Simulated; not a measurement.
# Ge2BaAl2Tl2C2, r2SCAN: a self-consistent calculation at fixed positions

Program: an electronic-structure code (development build), plane waves with its own PAW datasets. The cell is a stack of two films. It was generated, and needn't be a real material.

## Input

Lengths are in Å, energies in eV and positions fractional. Keys for the starting density, mixing and convergence are left out.

```yaml
crystal:
  lattice:
    - [4.052437, 0.035699, -0.057616]
    - [-0.035699, -4.140755, 0.012417]
    - [-0.214478, -0.046224, 15.213061]
  atoms:
    - { symbol: Ge, position: [0.882096, 0.564621, 0.411698] }
    - { symbol: Ge, position: [0.877269, 0.567997, 0.153164] }
    - { symbol: Ba, position: [0.389959, 0.064244, 0.284335] }
    - { symbol: Al, position: [0.389773, 0.564946, 0.048108] }
    - { symbol: Al, position: [0.881152, 0.075214, 0.050494] }
    - { symbol: Tl, position: [0.752522, 0.957501, 0.548265] }
    - { symbol: Tl, position: [0.754895, 0.951933, 0.796229] }
    - { symbol: C, position: [0.25178, 0.46253, 0.672523] }
    - { symbol: C, position: [0.267211, 0.466579, 0.923734] }
kpoints:
  mp_grid: { grid: [5, 4, 2], shift: [0.5, 0.5, 0.5] }
magnetization:
  spin_polarized: false
scf:
  occupations: { method: fermi_dirac }
  lower_state_search: "off"
hamiltonian:
  pseudopotentials: { kind: paw }
  xc: r2scan
basis:
  ecutwfc: 500
```

## Result

- Free energy: -39059.5272 eV per cell, -4339.9475 eV per atom (its zero depends on the PAW datasets)
- Energy extrapolated to zero smearing: -39059.3904 eV per cell
- Valence electrons: 78
- k-points at the start of the run: 20
- Spin: not polarised

Electrons near each atom are the smooth valence density's integral over a sphere (radii in Å: Ge 1.40, Ba 1.40, Al 1.40, Tl 1.40, C 1.06). The spheres may overlap, only waves up to 11 Å⁻¹ are summed, and the values aren't ionic charges.

| Atom | Electrons |
|---|---|
| Ge 1 | 12.64 |
| Ge 2 | 13.06 |
| Ba 3 | 7.34 |
| Al 4 | 2.30 |
| Al 5 | 1.89 |
| Tl 6 | 11.16 |
| Tl 7 | 11.08 |
| C 8 | 2.92 |
| C 9 | 3.19 |

Long-wave Fourier components of the smooth valence density, as its integral over the cell times exp(-iG·r), in electrons:

| h k l | d, Å | Re | Im |
|---|---|---|---|
| 0 0 1 | 15.208 | -7.28 | -8.32 |
| 0 0 2 | 7.604 | -2.42 | -0.07 |
| 0 0 3 | 5.069 | -15.0 | -8.06 |
| 0 1 0 | 4.140 | -4.41 | 10.7 |
| 1 0 0 | 4.051 | 12.3 | 24.0 |
| 0 1 1 | 4.001 | -3.34 | 13.5 |
| 0 1 -1 | 3.989 | -7.06 | -18.4 |
| 1 0 -1 | 3.942 | -1.99 | -1.44 |
| 1 0 1 | 3.887 | -1.76 | -15.2 |
| 0 0 4 | 3.802 | -6.85 | -0.31 |
| 0 1 2 | 3.645 | -4.02 | 3.50 |
| 0 1 -2 | 3.628 | -5.93 | -0.18 |
| 1 0 -2 | 3.618 | 1.53 | 4.74 |
| 1 0 2 | 3.534 | 5.56 | 1.20 |

This state isn't known to be the ground state.
